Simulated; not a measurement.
# C2Br6Rb2, r2SCAN with spin-orbit coupling: a self-consistent calculation at fixed positions

Program: an electronic-structure code (development build), plane waves with its own PAW datasets. The cell is a known structure type with other elements put in, then strained and with its atoms displaced. It was generated, and needn't be a real material.

## Input

Lengths are in Å, energies in eV and positions fractional. Keys for the starting density, mixing and convergence are left out.

```yaml
crystal:
  lattice:
    - [3.724165, 6.199744, 0.073109]
    - [-3.577978, 6.115343, -0.085632]
    - [0.133334, -0.006073, 6.035728]
  atoms:
    - { symbol: C, position: [0.984646, 0.056109, 0.98473] }
    - { symbol: C, position: [0.978606, 0.987598, 0.566901] }
    - { symbol: Br, position: [0.171769, 0.191947, 0.222524] }
    - { symbol: Br, position: [0.879117, 0.300296, 0.780916] }
    - { symbol: Br, position: [0.67741, 0.148971, 0.254998] }
    - { symbol: Br, position: [0.869355, 0.822741, 0.770817] }
    - { symbol: Br, position: [0.161333, 0.637999, 0.215913] }
    - { symbol: Br, position: [0.352056, 0.791599, 0.742576] }
    - { symbol: Rb, position: [0.343378, 0.331678, 0.761877] }
    - { symbol: Rb, position: [0.662299, 0.663756, 0.264759] }
kpoints:
  mp_grid: { grid: [3, 3, 3], shift: [0.0, 0.5, 0.5] }
magnetization:
  noncollinear: true
  spin_orbit: true
scf:
  occupations: { method: fermi_dirac }
hamiltonian:
  pseudopotentials: { kind: paw_fr }
  xc: r2scan
total_charge: -1
basis:
  ecutwfc: 500
```

## Result

- Free energy: -23781.1624 eV per cell, -2378.1162 eV per atom (its zero depends on the PAW datasets)
- Energy extrapolated to zero smearing: -23781.0836 eV per cell
- Valence electrons: 69
- k-points at the start of the run: 14
- Spin: spinor wavefunctions, with every site's spin moment under 0.01 μB

Electrons near each atom are the smooth valence density's integral over a sphere (radii in Å: C 1.06, Br 1.40, Rb 1.40). The spheres may overlap, only waves up to 11 Å⁻¹ are summed, and the values aren't ionic charges.

| Atom | Electrons |
|---|---|
| C 1 | 3.22 |
| C 2 | 3.14 |
| Br 3 | 6.08 |
| Br 4 | 6.25 |
| Br 5 | 6.07 |
| Br 6 | 6.15 |
| Br 7 | 6.13 |
| Br 8 | 6.10 |
| Rb 9 | 7.48 |
| Rb 10 | 7.47 |

Long-wave Fourier components of the smooth valence density, as its integral over the cell times exp(-iG·r), in electrons:

| h k l | d, Å | Re | Im |
|---|---|---|---|
| 1 0 0 | 6.342 | 6.88 | -0.68 |
| 0 1 0 | 6.213 | 3.41 | -1.20 |
| 1 1 0 | 6.156 | 4.82 | 1.89 |
| 0 0 1 | 6.031 | 3.70 | 1.38 |
| 1 0 1 | 4.453 | 5.82 | 0.71 |
| 0 1 -1 | 4.414 | -1.68 | -4.47 |
| 1 1 -1 | 4.314 | 2.08 | -4.23 |
| 1 1 1 | 4.302 | -2.13 | 3.80 |
| 1 0 -1 | 4.293 | -0.91 | -3.51 |
| 0 1 1 | 4.246 | 0.88 | -0.45 |
| 1 -1 0 | 3.648 | 7.97 | 4.85 |
| 2 1 0 | 3.614 | 7.33 | 2.10 |
| 1 2 0 | 3.542 | 7.29 | 1.12 |
| 1 -1 1 | 3.184 | -0.32 | 2.59 |

A later search on this cell and these settings reached a state 14 meV per atom lower, so the state above isn't the ground state.
